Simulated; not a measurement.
# F6RuZn, PBE with spin-orbit coupling: a self-consistent calculation at fixed positions

Program: an electronic-structure code (development build), plane waves with its own PAW datasets. The cell is a known structure type with other elements put in, then strained and with its atoms displaced. It was generated, and needn't be a real material.

## Input

Lengths are in Å, energies in eV and positions fractional. Keys for the starting density, mixing and convergence are left out.

```yaml
crystal:
  lattice:
    - [2.527955, 4.171511, -0.010382]
    - [-2.364483, 4.07713, 0.149529]
    - [-0.201911, -2.675485, 4.598301]
  atoms:
    - { symbol: F, position: [0.213948, 0.611768, 0.772302] }
    - { symbol: F, position: [0.908623, 0.263868, 0.781001] }
    - { symbol: F, position: [0.641022, 0.887609, 0.763578] }
    - { symbol: F, position: [0.765732, 0.354466, 0.198803] }
    - { symbol: F, position: [0.1013, 0.762804, 0.236327] }
    - { symbol: F, position: [0.357132, 0.080359, 0.178042] }
    - { symbol: Ru, position: [0.00295, 0.988596, 0.010865], spin: 2, spin_axis: [-0.03793, -0.50255, 0.86372] }
    - { symbol: Zn, position: [0.491075, 0.497251, 0.496636] }
kpoints:
  mp_grid: { grid: [5, 5, 4], shift: [0.0, 0.5, 0.5] }
magnetization:
  noncollinear: true
  spin_orbit: true
scf:
  occupations: { method: cold, width: 0.235 }
hamiltonian:
  pseudopotentials: { kind: paw_fr }
  xc: pbe
basis:
  ecutwfc: 420
```

## Result

- Free energy: -14045.2533 eV per cell, -1755.6567 eV per atom (its zero depends on the PAW datasets)
- Energy extrapolated to zero smearing: -14045.2372 eV per cell
- Valence electrons: 70
- k-points at the start of the run: 100
- Spin: spinor wavefunctions
- Total spin moment of the cell: about (-0.6, -0.1, 1.9) μB

Electrons near each atom are the smooth valence density's integral over a sphere (radii in Å: F 0.96, Ru 1.40, Zn 1.40). The spheres may overlap, only waves up to 11 Å⁻¹ are summed, and the values aren't ionic charges. The spin moments are the program's own, under a smooth weight round each atom that overlaps its neighbours', so an atom can show some of a neighbour's spin and they needn't add up to the total.

| Atom | Electrons | Spin moment (x, y, z), μB |
|---|---|---|
| F 1 | 6.76 | -0.05, -0.01, 0.15 |
| F 2 | 6.78 | -0.05, -0.01, 0.14 |
| F 3 | 6.81 | -0.07, -0.01, 0.20 |
| F 4 | 6.82 | -0.07, -0.01, 0.21 |
| F 5 | 6.95 | -0.10, -0.01, 0.27 |
| F 6 | 6.85 | -0.09, -0.02, 0.25 |
| Ru 7 | 17.78 | -0.42, -0.08, 1.22 |
| Zn 8 | 11.27 | -0.01, 0.00, 0.02 |

Long-wave Fourier components of the smooth valence density, as its integral over the cell times exp(-iG·r), in electrons:

| h k l | d, Å | Re | Im |
|---|---|---|---|
| 0 0 1 | 4.635 | 10.5 | -0.13 |
| 1 0 0 | 4.044 | 6.48 | -0.94 |
| 0 1 0 | 4.037 | 3.59 | 0.75 |
| 1 1 -1 | 3.914 | 4.33 | 2.26 |
| 1 0 -1 | 3.708 | 23.9 | 0.08 |
| 1 1 0 | 3.600 | 22.1 | 0.44 |
| 0 1 -1 | 3.441 | 22.9 | 1.12 |
| 0 1 1 | 2.760 | 14.8 | -3.82 |
| 1 0 1 | 2.647 | 12.5 | 0.06 |
| 1 1 -2 | 2.613 | 15.7 | -0.62 |
| 1 -1 0 | 2.441 | 1.04 | -0.29 |
| 2 1 -1 | 2.437 | 3.10 | 1.98 |
| 1 0 -2 | 2.375 | -3.09 | -2.09 |
| 1 2 -1 | 2.353 | 0.10 | 2.14 |

This state isn't known to be the ground state.
